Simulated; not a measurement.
# As4Nb5Pd4, r2SCAN: a self-consistent calculation at fixed positions

Program: an electronic-structure code (development build), plane waves with its own PAW datasets. The cell is strained, with displaced atoms. It was generated, and needn't be a real material.

## Input

Lengths are in Å, energies in eV and positions fractional. Keys for the starting density, mixing and convergence are left out.

```yaml
crystal:
  lattice:
    - [0.003659, -0.014455, 3.79015]
    - [5.231321, -5.255379, 1.920058]
    - [5.223743, 5.251459, -1.909965]
  atoms:
    - { symbol: As, position: [0.279513, 0.815357, 0.29931] }
    - { symbol: As, position: [0.09813, 0.695656, 0.837482] }
    - { symbol: As, position: [0.796859, 0.16863, 0.699499] }
    - { symbol: As, position: [0.871782, 0.292896, 0.190614] }
    - { symbol: Nb, position: [0.337543, 0.963524, 0.704826] }
    - { symbol: Nb, position: [0.312712, 0.333983, 0.951653] }
    - { symbol: Nb, position: [0.544933, 0.077156, 0.334459] }
    - { symbol: Nb, position: [0.704163, 0.706706, 0.087128] }
    - { symbol: Pd, position: [0.103131, 0.283966, 0.514006] }
    - { symbol: Pd, position: [0.443946, 0.48294, 0.290429] }
    - { symbol: Pd, position: [0.904255, 0.703793, 0.488362] }
    - { symbol: Pd, position: [0.580168, 0.516656, 0.667517] }
    - { symbol: Nb, position: [0.028837, 0.014995, 0.044299] }
kpoints:
  mp_grid: { grid: [5, 3, 3], shift: [0.5, 0.5, 0.5] }
magnetization:
  spin_polarized: false
scf:
  occupations: { method: fermi_dirac, width: 0.0617 }
  lower_state_search: "off"
hamiltonian:
  pseudopotentials: { kind: paw }
  xc: r2scan
basis:
  ecutwfc: 500
```

## Result

- Free energy: -70222.6274 eV per cell, -5401.7406 eV per atom (its zero depends on the PAW datasets)
- Energy extrapolated to zero smearing: -70222.5882 eV per cell
- Valence electrons: 197
- k-points at the start of the run: 23
- Spin: not polarised

Electrons near each atom are the smooth valence density's integral over a sphere (radii in Å: As 1.40, Nb 1.40, Pd 1.40). The spheres may overlap, only waves up to 11 Å⁻¹ are summed, and the values aren't ionic charges.

| Atom | Electrons |
|---|---|
| As 1 | 14.89 |
| As 2 | 14.43 |
| As 3 | 14.83 |
| As 4 | 15.19 |
| Nb 5 | 11.47 |
| Nb 6 | 11.29 |
| Nb 7 | 11.52 |
| Nb 8 | 11.39 |
| Pd 9 | 17.74 |
| Pd 10 | 17.82 |
| Pd 11 | 17.55 |
| Pd 12 | 17.46 |
| Nb 13 | 11.70 |

Long-wave Fourier components of the smooth valence density, as its integral over the cell times exp(-iG·r), in electrons:

| h k l | d, Å | Re | Im |
|---|---|---|---|
| 0 1 0 | 7.409 | -13.4 | -2.73 |
| 0 0 1 | 7.403 | -19.0 | -7.13 |
| 0 1 -1 | 5.246 | 6.80 | 1.44 |
| 0 1 1 | 5.228 | 7.96 | 3.38 |
| 0 2 0 | 3.704 | -20.0 | -6.33 |
| 0 0 2 | 3.702 | -17.2 | -7.54 |
| 1 1 -1 | 3.573 | 15.3 | 6.25 |
| 1 1 0 | 3.565 | 18.9 | -6.95 |
| 1 0 -1 | 3.561 | 4.43 | -11.5 |
| 1 0 0 | 3.556 | 6.02 | -3.21 |
| 0 2 -1 | 3.317 | -15.1 | 0.31 |
| 0 1 -2 | 3.316 | 15.7 | 0.28 |
| 0 2 1 | 3.308 | 21.2 | 9.74 |
| 0 1 2 | 3.307 | -15.6 | 0.77 |

This state isn't known to be the ground state.
